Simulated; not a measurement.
# V3Si4, PBE: a self-consistent calculation at fixed positions

Program: an electronic-structure code (development build), plane waves with its own PAW datasets. The cell is a known structure type with other elements put in, at an estimated volume. It was generated, and needn't be a real material.

## Input

Lengths are in Å, energies in eV and positions fractional. Keys for the starting density, mixing and convergence are left out.

```yaml
crystal:
  lattice:
    - [0.0, 3.096265, 0.0]
    - [5.942999, -1.548133, 0.0]
    - [2.396813, 0.0, -4.98911]
  atoms:
    - { symbol: V, position: [0.744, 0.488, 0.303] }
    - { symbol: V, position: [0.256, 0.512, 0.697] }
    - { symbol: V, position: [0.0, 0.0, 0.0] }
    - { symbol: Si, position: [0.113, 0.226, 0.547] }
    - { symbol: Si, position: [0.887, 0.774, 0.453] }
    - { symbol: Si, position: [0.64, 0.28, 0.028] }
    - { symbol: Si, position: [0.36, 0.72, 0.972] }
kpoints:
  mp_grid: { grid: [6, 4, 4], shift: [0.5, 0.5, 0.0] }
magnetization:
  spin_polarized: false
scf:
  occupations: { method: gaussian, width: 0.0128 }
  lower_state_search: "off"
hamiltonian:
  pseudopotentials: { kind: paw }
  xc: pbe
basis:
  ecutwfc: 420
```

## Result

- Free energy: -11275.4740 eV per cell, -1610.7820 eV per atom (its zero depends on the PAW datasets)
- Energy extrapolated to zero smearing: -11275.4738 eV per cell
- Valence electrons: 55
- k-points at the start of the run: 48
- Spin: not polarised

Electrons near each atom are the smooth valence density's integral over a sphere (radii in Å: V 1.40, Si 1.40). The spheres may overlap, only waves up to 11 Å⁻¹ are summed, and the values aren't ionic charges.

| Atom | Electrons |
|---|---|
| V 1 | 13.32 |
| V 2 | 13.32 |
| V 3 | 13.05 |
| Si 4 | 4.07 |
| Si 5 | 4.07 |
| Si 6 | 3.92 |
| Si 7 | 3.92 |

Long-wave Fourier components of the smooth valence density, as its integral over the cell times exp(-iG·r), in electrons:

| h k l | d, Å | Re | Im |
|---|---|---|---|
| 0 1 0 | 5.357 | -11.3 | 0.00 |
| 0 0 1 | 4.989 | 3.87 | 0.00 |
| 0 1 1 | 4.844 | 15.4 | 0.00 |
| 0 1 -1 | 3.051 | 14.3 | 0.00 |
| 1 -1 0 | 2.974 | 7.95 | 0.00 |
| 1 0 0 | 2.974 | 7.95 | 0.00 |
| 0 2 1 | 2.952 | 5.52 | 0.00 |
| 0 1 2 | 2.766 | 19.5 | 0.00 |
| 1 0 1 | 2.702 | 21.1 | 0.00 |
| 1 -1 -1 | 2.702 | 21.1 | 0.00 |
| 0 2 0 | 2.678 | 19.9 | 0.00 |
| 0 0 2 | 2.495 | -2.20 | 0.00 |
| 1 0 -1 | 2.430 | -7.65 | 0.00 |
| 1 -1 1 | 2.430 | -7.65 | 0.00 |

This state isn't known to be the ground state.
